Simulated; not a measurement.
# Ag2P2Ho2, a composed functional: a self-consistent calculation at fixed positions

Program: an electronic-structure code (development build), plane waves with its own PAW datasets. The cell is a known structure type with other elements put in, at an estimated volume. It was generated, and needn't be a real material.

## Input

Lengths are in Å, energies in eV and positions fractional. Keys for the starting density, mixing and convergence are left out.

```yaml
crystal:
  lattice:
    - [2.09912081, 3.63578279, 0.0]
    - [-2.09912081, 3.63578279, 0.0]
    - [0.0, 0.0, 7.69629922]
  atoms:
    - { symbol: Ag, position: [0.3333, 0.3334, 0.75] }
    - { symbol: Ag, position: [0.6666, 0.6667, 0.25] }
    - { symbol: P, position: [0.3333, 0.3334, 0.25] }
    - { symbol: P, position: [0.6666, 0.6667, 0.75] }
    - { symbol: Ho, position: [0.0, 0.0, 0.0] }
    - { symbol: Ho, position: [0.0, 0.0, 0.5] }
kpoints:
  mp_grid: { grid: [5, 5, 3], shift: [0.0, 0.0, 0.0] }
magnetization:
  spin_polarized: false
scf:
  occupations: { method: fermi_dirac }
  lower_state_search: "off"
hamiltonian:
  pseudopotentials: { kind: paw }
  xc: { exchange: { b88: 0.85, rpbe: 0.15 }, correlation: vwn5 }
basis:
  ecutwfc: 420
```

## Result

- Free energy: -39722.8422 eV per cell, -6620.4737 eV per atom (its zero depends on the PAW datasets)
- Energy extrapolated to zero smearing: -39722.1870 eV per cell
- Valence electrons: 90
- k-points at the start of the run: 18
- Spin: not polarised

Electrons near each atom are the smooth valence density's integral over a sphere (radii in Å: Ag 1.40, P 1.39, Ho 1.40). The spheres may overlap, only waves up to 11 Å⁻¹ are summed, and the values aren't ionic charges.

| Atom | Electrons |
|---|---|
| Ag 1 | 18.45 |
| Ag 2 | 18.45 |
| P 3 | 4.83 |
| P 4 | 4.83 |
| Ho 5 | 19.01 |
| Ho 6 | 19.01 |

Long-wave Fourier components of the smooth valence density, as its integral over the cell times exp(-iG·r), in electrons:

| h k l | d, Å | Re | Im |
|---|---|---|---|
| 0 0 2 | 3.848 | -3.40 | 0.00 |
| 0 1 0 | 3.636 | 13.7 | 0.01 |
| 1 0 0 | 3.636 | 13.7 | -0.01 |
| 1 1 0 | 3.636 | 13.7 | 0.00 |
| 0 1 1 | 3.287 | 19.4 | -0.01 |
| 0 1 -1 | 3.287 | -19.4 | 0.01 |
| 1 0 1 | 3.287 | 19.4 | 0.01 |
| 1 0 -1 | 3.287 | -19.4 | -0.01 |
| 1 1 1 | 3.287 | -19.4 | 0.00 |
| 1 1 -1 | 3.287 | 19.4 | 0.00 |
| 0 1 2 | 2.643 | 37.7 | 0.00 |
| 0 1 -2 | 2.643 | 37.7 | 0.00 |
| 1 0 2 | 2.643 | 37.7 | 0.00 |
| 1 0 -2 | 2.643 | 37.7 | 0.00 |

This state isn't known to be the ground state.
